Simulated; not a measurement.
# BaSb2Pt6, PBE: a self-consistent calculation at fixed positions

Program: an electronic-structure code (development build), plane waves with its own PAW datasets. The cell is a known structure type with other elements put in, at an estimated volume. It was generated, and needn't be a real material.

## Input

Lengths are in Å, energies in eV and positions fractional. Keys for the starting density, mixing and convergence are left out.

```yaml
crystal:
  lattice:
    - [2.982851, 5.166446, 0.0]
    - [-2.982851, 5.166446, 0.0]
    - [0.0, 0.0, 6.479303]
  atoms:
    - { symbol: Ba, position: [0.0, 0.0, 0.0] }
    - { symbol: Sb, position: [0.33333, 0.33334, 0.5] }
    - { symbol: Sb, position: [0.66667, 0.66666, 0.5] }
    - { symbol: Pt, position: [0.3875, 0.6125, 0.3159] }
    - { symbol: Pt, position: [0.0, 0.3875, 0.3159] }
    - { symbol: Pt, position: [0.6125, 0.0, 0.3159] }
    - { symbol: Pt, position: [0.0, 0.6125, 0.6841] }
    - { symbol: Pt, position: [0.6125, 0.3875, 0.6841] }
    - { symbol: Pt, position: [0.3875, 0.0, 0.6841] }
kpoints:
  mp_grid: { grid: [4, 4, 3], shift: [0.0, 0.0, 0.0] }
magnetization:
  spin_polarized: false
scf:
  occupations: { method: cold, width: 0.0108 }
  lower_state_search: "off"
hamiltonian:
  pseudopotentials: { kind: paw }
  xc: pbe
basis:
  ecutwfc: 420
```

## Result

- Free energy: -94037.5583 eV per cell, -10448.6176 eV per atom (its zero depends on the PAW datasets)
- Energy extrapolated to zero smearing: -94037.5582 eV per cell
- Valence electrons: 148
- k-points at the start of the run: 9
- Spin: not polarised

Electrons near each atom are the smooth valence density's integral over a sphere (radii in Å: Ba 1.40, Sb 1.40, Pt 1.40). The spheres may overlap, only waves up to 11 Å⁻¹ are summed, and the values aren't ionic charges.

| Atom | Electrons |
|---|---|
| Ba 1 | 7.45 |
| Sb 2 | 15.66 |
| Sb 3 | 15.66 |
| Pt 4 | 17.58 |
| Pt 5 | 17.58 |
| Pt 6 | 17.58 |
| Pt 7 | 17.58 |
| Pt 8 | 17.58 |
| Pt 9 | 17.58 |

Long-wave Fourier components of the smooth valence density, as its integral over the cell times exp(-iG·r), in electrons:

| h k l | d, Å | Re | Im |
|---|---|---|---|
| 0 0 1 | 6.479 | -57.3 | 0.00 |
| 1 1 0 | 5.166 | -21.2 | 0.00 |
| 0 1 0 | 5.166 | -21.2 | 0.00 |
| 1 0 0 | 5.166 | -21.2 | 0.00 |
| 1 1 1 | 4.040 | 21.7 | 0.00 |
| 1 1 -1 | 4.040 | 21.7 | 0.00 |
| 0 1 1 | 4.040 | 21.7 | 0.00 |
| 0 1 -1 | 4.040 | 21.7 | 0.00 |
| 1 0 1 | 4.040 | 21.7 | 0.00 |
| 1 0 -1 | 4.040 | 21.7 | 0.00 |
| 0 0 2 | 3.240 | -24.2 | 0.00 |
| 1 2 0 | 2.983 | -8.50 | 0.00 |
| 2 1 0 | 2.983 | -8.50 | 0.00 |
| 1 -1 0 | 2.983 | -8.50 | 0.00 |

This state isn't known to be the ground state.
